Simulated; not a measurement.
# MgSnNi2, PBE0: a self-consistent calculation at fixed positions

Program: an electronic-structure code (development build), plane waves with its own PAW datasets. The cell matches entry 1522736 of the Crystallography Open Database, at 1.032 times its volume per atom.

## Input

Lengths are in Å, energies in eV and positions fractional. Keys for the starting density, mixing and convergence are left out.

```yaml
crystal:
  lattice:
    - [0.0, 3.080452, 3.080452]
    - [3.080452, 0.0, 3.080452]
    - [3.080452, 3.080452, 0.0]
  atoms:
    - { symbol: Mg, position: [0.5, 0.5, 0.5], spin: 0.0 }
    - { symbol: Sn, position: [0.0, 0.0, 0.0], spin: 0.0 }
    - { symbol: Ni, position: [0.25, 0.25, 0.25], spin: 2.0 }
    - { symbol: Ni, position: [0.75, 0.75, 0.75], spin: -2.0 }
kpoints:
  mp_grid: { grid: [5, 5, 5], shift: [0, 0, 0] }
magnetization:
  spin_polarized: true
scf:
  occupations: { method: fermi_dirac }
hamiltonian:
  pseudopotentials: { kind: paw }
  xc: pbe0
basis:
  ecutwfc: 420
```

## Result

- Free energy: -19628.6875 eV per cell, -4907.1719 eV per atom (its zero depends on the PAW datasets)
- Energy extrapolated to zero smearing: -19628.6792 eV per cell
- Valence electrons: 60
- k-points at the start of the run: 10
- Spin: collinear
- Total spin moment of the cell: about 0.1 μB

Electrons near each atom are the smooth valence density's integral over a sphere (radii in Å: Mg 1.40, Sn 1.40, Ni 1.38). The spheres may overlap, only waves up to 11 Å⁻¹ are summed, and the values aren't ionic charges. The spin moments are the program's own, from other spheres that don't overlap.

| Atom | Electrons | Spin moment, μB |
|---|---|---|
| Mg 1 | 9.14 | 0.00 |
| Sn 2 | 12.34 | 0.01 |
| Ni 3 | 17.79 | 0.06 |
| Ni 4 | 17.79 | 0.06 |

Long-wave Fourier components of the smooth valence density, as its integral over the cell times exp(-iG·r), in electrons:

| h k l | d, Å | Re | Im |
|---|---|---|---|
| 0 0 1 | 3.557 | 1.65 | 0.00 |
| 0 1 0 | 3.557 | 1.65 | 0.00 |
| 1 0 0 | 3.557 | 1.65 | 0.00 |
| 1 1 1 | 3.557 | 1.65 | 0.00 |
| 0 1 1 | 3.080 | -12.3 | 0.00 |
| 1 0 1 | 3.080 | -12.3 | 0.00 |
| 1 1 0 | 3.080 | -12.3 | 0.00 |
| 0 1 -1 | 2.178 | 34.4 | 0.00 |
| 1 0 -1 | 2.178 | 34.4 | 0.00 |
| 1 1 2 | 2.178 | 34.4 | 0.00 |
| 1 2 1 | 2.178 | 34.4 | 0.00 |
| 1 -1 0 | 2.178 | 34.4 | 0.00 |
| 2 1 1 | 2.178 | 34.4 | 0.00 |
| 0 1 2 | 1.858 | -0.77 | 0.00 |

This state isn't known to be the ground state.
